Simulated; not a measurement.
# BaYb2F7, r2SCAN +U: a self-consistent calculation at fixed positions

Program: an electronic-structure code (development build), plane waves with its own PAW datasets. The cell is a known structure type with other elements put in, at an estimated volume. It was generated, and needn't be a real material.

## Input

Lengths are in Å, energies in eV and positions fractional. Keys for the starting density, mixing and convergence are left out.

```yaml
crystal:
  lattice:
    - [6.472605, 0.0, 0.0]
    - [0.0, 4.181216, 0.0]
    - [-2.790974, 0.0, 5.737586]
  atoms:
    - { symbol: Ba, position: [0.5, 0.5, 0.0] }
    - { symbol: Yb, position: [0.1922, 0.0, 0.3088] }
    - { symbol: Yb, position: [0.8078, 0.0, 0.6912] }
    - { symbol: F, position: [0.543, 0.0, 0.329] }
    - { symbol: F, position: [0.457, 0.0, 0.671] }
    - { symbol: F, position: [0.1674, 0.0, 0.9546] }
    - { symbol: F, position: [0.8326, 0.0, 0.0454] }
    - { symbol: F, position: [0.2112, 0.5, 0.2932] }
    - { symbol: F, position: [0.7888, 0.5, 0.7068] }
    - { symbol: F, position: [0.0, 0.8928, 0.5] }
kpoints:
  mp_grid: { grid: [3, 4, 3], shift: [0.5, 0.0, 0.0] }
magnetization:
  spin_polarized: false
scf:
  occupations: { method: fermi_dirac, width: 0.0604 }
hamiltonian:
  pseudopotentials: { kind: paw }
  xc: r2scan
  hubbard:
    projectors: all-electron-ortho-atomic
    sites: [{ species: Yb, l: f, u_eff: 4.75 }]
basis:
  ecutwfc: 500
```

## Result

- Free energy: -39262.9831 eV per cell, -3926.2983 eV per atom (its zero depends on the PAW datasets)
- Energy extrapolated to zero smearing: -39262.9205 eV per cell
- Valence electrons: 107
- k-points at the start of the run: 15
- Spin: not polarised

Electrons near each atom are the smooth valence density's integral over a sphere (radii in Å: Ba 1.40, Yb 1.40, F 0.96). The spheres may overlap, only waves up to 11 Å⁻¹ are summed, and the values aren't ionic charges.

| Atom | Electrons |
|---|---|
| Ba 1 | 7.25 |
| Yb 2 | 22.46 |
| Yb 3 | 22.46 |
| F 4 | 6.79 |
| F 5 | 6.79 |
| F 6 | 6.79 |
| F 7 | 6.79 |
| F 8 | 6.81 |
| F 9 | 6.81 |
| F 10 | 6.80 |

Eigenvalues of the Hubbard occupation matrices (for one spin):

- Yb 2 4f: 0.76 1.00 1.00 1.00 1.00 1.00 1.00
- Yb 3 4f: 0.76 1.00 1.00 1.00 1.00 1.00 1.00

Long-wave Fourier components of the smooth valence density, as its integral over the cell times exp(-iG·r), in electrons:

| h k l | d, Å | Re | Im |
|---|---|---|---|
| 1 0 0 | 5.821 | 11.7 | 0.00 |
| 0 0 1 | 5.738 | -12.1 | 0.00 |
| 1 0 -1 | 5.448 | 35.2 | 0.00 |
| 0 1 0 | 4.181 | 50.7 | 3.99 |
| 1 0 1 | 3.408 | -40.6 | 0.00 |
| 1 1 0 | 3.396 | 12.9 | 3.72 |
| 1 -1 0 | 3.396 | 12.9 | -3.72 |
| 0 1 1 | 3.379 | -12.6 | -3.71 |
| 0 1 -1 | 3.379 | -12.6 | -3.71 |
| 1 1 -1 | 3.317 | 20.4 | -3.71 |
| 1 -1 -1 | 3.317 | 20.4 | 3.71 |
| 2 0 -1 | 3.227 | 28.6 | 0.00 |
| 1 0 -2 | 3.184 | -28.6 | 0.00 |
| 2 0 0 | 2.910 | -21.3 | 0.00 |

This state isn't known to be the ground state.
